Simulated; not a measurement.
# F6FeSn, PBE: a self-consistent calculation at fixed positions

Program: an electronic-structure code (development build), plane waves with its own PAW datasets. The cell is disordered. It was generated, and needn't be a real material.

## Input

Lengths are in Å, energies in eV and positions fractional. Keys for the starting density, mixing and convergence are left out.

```yaml
crystal:
  lattice:
    - [4.812505, -0.271205, -0.191848]
    - [-0.115656, 4.800319, 0.614506]
    - [0.154298, 0.49339, 5.54283]
  atoms:
    - { symbol: F, position: [0.02674, 0.514899, 0.727811] }
    - { symbol: F, position: [0.974944, 0.006508, 0.887716] }
    - { symbol: F, position: [0.274224, 0.42325, 0.450798] }
    - { symbol: F, position: [0.107133, 0.635623, 0.113758] }
    - { symbol: F, position: [0.738479, 0.444924, 0.288993] }
    - { symbol: F, position: [0.067948, 0.176665, 0.226327] }
    - { symbol: Fe, position: [0.492327, 0.267341, 0.907301] }
    - { symbol: Sn, position: [0.630332, 0.881918, 0.501872] }
kpoints:
  mp_grid: { grid: [4, 4, 4], shift: [0.5, 0.0, 0.5] }
magnetization:
  spin_polarized: false
scf:
  occupations: { method: fermi_dirac }
  lower_state_search: "off"
hamiltonian:
  pseudopotentials: { kind: paw }
  xc: pbe
basis:
  ecutwfc: 420
```

## Result

- Free energy: -15338.4975 eV per cell, -1917.3122 eV per atom (its zero depends on the PAW datasets)
- Energy extrapolated to zero smearing: -15338.1286 eV per cell
- Valence electrons: 72
- k-points at the start of the run: 32
- Spin: not polarised

Electrons near each atom are the smooth valence density's integral over a sphere (radii in Å: F 0.96, Fe 1.40, Sn 1.40). The spheres may overlap, only waves up to 11 Å⁻¹ are summed, and the values aren't ionic charges.

| Atom | Electrons |
|---|---|
| F 1 | 6.49 |
| F 2 | 6.48 |
| F 3 | 6.46 |
| F 4 | 6.40 |
| F 5 | 6.52 |
| F 6 | 6.49 |
| Fe 7 | 14.50 |
| Sn 8 | 11.67 |

Long-wave Fourier components of the smooth valence density, as its integral over the cell times exp(-iG·r), in electrons:

| h k l | d, Å | Re | Im |
|---|---|---|---|
| 0 0 1 | 5.438 | 2.58 | -0.53 |
| 1 0 0 | 4.807 | 1.29 | 0.51 |
| 0 1 0 | 4.713 | -6.67 | -11.9 |
| 0 1 1 | 4.009 | 2.32 | -7.15 |
| 1 0 1 | 3.604 | 4.64 | -10.2 |
| 1 0 -1 | 3.599 | 5.14 | -0.48 |
| 1 -1 0 | 3.514 | 2.41 | 0.22 |
| 0 1 -1 | 3.237 | 0.25 | -14.3 |
| 1 1 0 | 3.234 | -7.07 | 14.5 |
| 1 -1 -1 | 3.190 | -3.69 | -19.1 |
| 1 1 1 | 2.978 | 1.17 | 5.51 |
| 1 -1 1 | 2.760 | 3.99 | -19.7 |
| 0 0 2 | 2.719 | 2.97 | 12.1 |
| 1 1 -1 | 2.616 | 25.1 | 11.0 |

This state isn't known to be the ground state.
